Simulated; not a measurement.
# AsNa3, a composed functional: a self-consistent calculation at fixed positions

Program: an electronic-structure code (development build), plane waves with its own PAW datasets. The cell is strained, with displaced atoms. It was generated, and needn't be a real material.

## Input

Lengths are in Å, energies in eV and positions fractional. Keys for the starting density, mixing and convergence are left out.

```yaml
crystal:
  lattice:
    - [0.047898, 3.243572, 3.316616]
    - [3.53336, -0.148444, 3.512958]
    - [3.470206, 3.376759, -0.085289]
  atoms:
    - { symbol: As, position: [0.939742, 0.990166, 0.997843] }
    - { symbol: Na, position: [0.51859, 0.436761, 0.509063] }
    - { symbol: Na, position: [0.283738, 0.226774, 0.26761] }
    - { symbol: Na, position: [0.699345, 0.717275, 0.801817] }
kpoints:
  mp_grid: { grid: [3, 3, 3], shift: [0, 0, 0] }
magnetization:
  spin_polarized: false
scf:
  occupations: { method: fermi_dirac, width: 0.0554 }
hamiltonian:
  pseudopotentials: { kind: paw }
  xc: { preset: r2scan0, exx: 0.236 }
basis:
  ecutwfc: 500
```

## Result

The hybrid ran on the mesh above. Its free energy and density were then corrected to a 5×4×5 mesh, by adding the change that an r2SCAN run showed between the two meshes.

- Free energy: -9330.4834 eV per cell, -2332.6208 eV per atom (its zero depends on the PAW datasets)
- Valence electrons: 42
- k-points at the start of the run: 14
- Spin: not polarised

Electrons near each atom are the smooth valence density's integral over a sphere (radii in Å: As 1.40, Na 1.40). The spheres may overlap, only waves up to 11 Å⁻¹ are summed, and the values aren't ionic charges.

| Atom | Electrons |
|---|---|
| As 1 | 14.11 |
| Na 2 | 8.27 |
| Na 3 | 8.45 |
| Na 4 | 8.40 |

Long-wave Fourier components of the smooth valence density, as the integral over the cell of the density times exp(-iG·r), in electrons:

| h k l | d, Å | Re | Im |
|---|---|---|---|
| 0 1 0 | 4.127 | 4.97 | -2.19 |
| 0 0 1 | 4.030 | 6.30 | 0.25 |
| 1 1 1 | 3.893 | 6.29 | 3.63 |
| 1 0 0 | 3.823 | -0.06 | 5.01 |
| 0 1 1 | 3.477 | 3.67 | 3.76 |
| 1 1 0 | 3.447 | 3.65 | 3.60 |
| 1 0 1 | 3.376 | 3.33 | 5.22 |
| 0 1 -1 | 2.518 | 25.5 | 7.79 |
| 1 2 1 | 2.488 | 24.2 | 10.0 |
| 1 -1 0 | 2.425 | 24.9 | -1.75 |
| 1 1 2 | 2.419 | 25.2 | 2.34 |
| 1 0 -1 | 2.410 | 24.6 | 5.66 |
| 2 1 1 | 2.319 | 21.8 | 7.30 |
| 1 2 0 | 2.145 | 5.54 | 1.51 |

This state isn't known to be the ground state.
